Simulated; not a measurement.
# Mg2K2As2, r2SCAN: a self-consistent calculation at fixed positions

Program: an electronic-structure code (development build), plane waves with its own PAW datasets. The cell is a known structure type with other elements put in, then strained and with its atoms displaced. It was generated, and needn't be a real material.

## Input

Lengths are in Å, energies in eV and positions fractional. Keys for the starting density, mixing and convergence are left out.

```yaml
crystal:
  lattice:
    - [4.769817, 0.200836, -0.053802]
    - [0.200836, 4.437654, 0.08965]
    - [-0.091706, 0.152808, 8.179064]
  atoms:
    - { symbol: Mg, position: [0.048556, 0.983104, 0.996943] }
    - { symbol: Mg, position: [0.488188, 0.459215, 0.002927] }
    - { symbol: K, position: [0.525196, 0.9575, 0.657005] }
    - { symbol: K, position: [0.019538, 0.459855, 0.341104] }
    - { symbol: As, position: [0.51896, 0.036328, 0.174118] }
    - { symbol: As, position: [0.037746, 0.50656, 0.799989] }
kpoints:
  mp_grid: { grid: [4, 4, 3], shift: [0.0, 0.0, 0.0] }
magnetization:
  spin_polarized: false
scf:
  occupations: { method: fermi_dirac }
  lower_state_search: "off"
hamiltonian:
  pseudopotentials: { kind: paw }
  xc: r2scan
basis:
  ecutwfc: 500
```

## Result

- Free energy: -16671.1072 eV per cell, -2778.5179 eV per atom (its zero depends on the PAW datasets)
- Energy extrapolated to zero smearing: -16671.1070 eV per cell
- Valence electrons: 68
- k-points at the start of the run: 26
- Spin: not polarised

Electrons near each atom are the smooth valence density's integral over a sphere (radii in Å: Mg 1.40, K 1.40, As 1.40). The spheres may overlap, only waves up to 11 Å⁻¹ are summed, and the values aren't ionic charges.

| Atom | Electrons |
|---|---|
| Mg 1 | 8.91 |
| Mg 2 | 9.09 |
| K 3 | 7.84 |
| K 4 | 7.83 |
| As 5 | 14.21 |
| As 6 | 14.10 |

Long-wave Fourier components of the smooth valence density, as the integral over the cell of the density times exp(-iG·r), in electrons:

| h k l | d, Å | Re | Im |
|---|---|---|---|
| 0 0 1 | 8.172 | 20.8 | 0.89 |
| 1 0 0 | 4.755 | -0.63 | -4.40 |
| 0 1 0 | 4.423 | -0.10 | -3.43 |
| 1 0 -1 | 4.155 | -4.78 | -15.2 |
| 0 0 2 | 4.086 | -6.05 | -2.80 |
| 1 0 1 | 4.066 | 0.38 | 8.40 |
| 0 1 1 | 3.957 | -3.78 | -13.7 |
| 0 1 -1 | 3.825 | 7.28 | 8.87 |
| 1 1 0 | 3.390 | -17.7 | 6.42 |
| 1 1 1 | 3.146 | 12.4 | 3.37 |
| 1 0 -2 | 3.138 | -6.49 | -26.0 |
| 1 1 -1 | 3.117 | 11.6 | 4.87 |
| 1 -1 0 | 3.105 | -16.4 | 0.74 |
| 0 1 2 | 3.064 | 2.94 | -22.8 |

This state isn't known to be the ground state.
